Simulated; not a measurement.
# K2PtS2, Hartree-Fock: a self-consistent calculation at fixed positions

Program: an electronic-structure code (development build), plane waves with its own PAW datasets. The cell is strained, with displaced atoms. It was generated, and needn't be a real material.

## Input

Lengths are in Å, energies in eV and positions fractional. Keys for the starting density, mixing and convergence are left out.

```yaml
crystal:
  lattice:
    - [0.015717, -0.070027, 3.658373]
    - [4.621108, -3.478701, 1.918749]
    - [4.719703, 3.629986, -1.877727]
  atoms:
    - { symbol: K, position: [0.472822, 0.707447, 0.679457] }
    - { symbol: K, position: [0.521959, 0.298736, 0.328232] }
    - { symbol: Pt, position: [0.010125, 0.002698, 0.031598] }
    - { symbol: S, position: [0.701843, 0.804436, 0.214087] }
    - { symbol: S, position: [0.319412, 0.202916, 0.801782] }
kpoints:
  mp_grid: { grid: [4, 2, 2], shift: [0, 0, 0] }
magnetization:
  spin_polarized: false
scf:
  occupations: { method: fermi_dirac }
hamiltonian:
  pseudopotentials: { kind: paw }
  xc: hf
basis:
  ecutwfc: 420
```

## Result

The hybrid ran on the mesh above. Its free energy and density were then corrected to a 6×3×3 mesh, by adding the change that a PBE run showed between the two meshes.

- Free energy: -17215.9685 eV per cell, -3443.1937 eV per atom (its zero depends on the PAW datasets)
- Valence electrons: 48
- k-points at the start of the run: 12
- Spin: not polarised

Electrons near each atom are the smooth valence density's integral over a sphere (radii in Å: K 1.40, Pt 1.40, S 1.32). The spheres may overlap, only waves up to 11 Å⁻¹ are summed, and the values aren't ionic charges.

| Atom | Electrons |
|---|---|
| K 1 | 7.84 |
| K 2 | 7.84 |
| Pt 3 | 17.34 |
| S 4 | 5.71 |
| S 5 | 5.57 |

Long-wave Fourier components of the smooth valence density, as the integral over the cell of the density times exp(-iG·r), in electrons:

| h k l | d, Å | Re | Im |
|---|---|---|---|
| 0 0 1 | 5.707 | 11.2 | -3.02 |
| 0 1 0 | 5.531 | 14.2 | -0.26 |
| 0 1 1 | 4.668 | 13.1 | -3.32 |
| 0 1 -1 | 3.516 | 17.7 | 2.13 |
| 1 1 0 | 3.416 | 10.2 | -0.40 |
| 1 0 -1 | 3.393 | 8.77 | 1.92 |
| 1 1 -1 | 3.297 | -0.43 | 1.21 |
| 1 0 0 | 3.193 | -1.01 | -0.78 |
| 0 1 2 | 2.881 | 19.6 | -4.90 |
| 0 0 2 | 2.854 | -0.28 | -3.31 |
| 0 2 1 | 2.812 | 19.5 | -2.97 |
| 0 2 0 | 2.765 | -1.42 | 0.13 |
| 1 0 -2 | 2.701 | 15.1 | 3.62 |
| 1 2 0 | 2.685 | 15.4 | -1.02 |

This state isn't known to be the ground state.
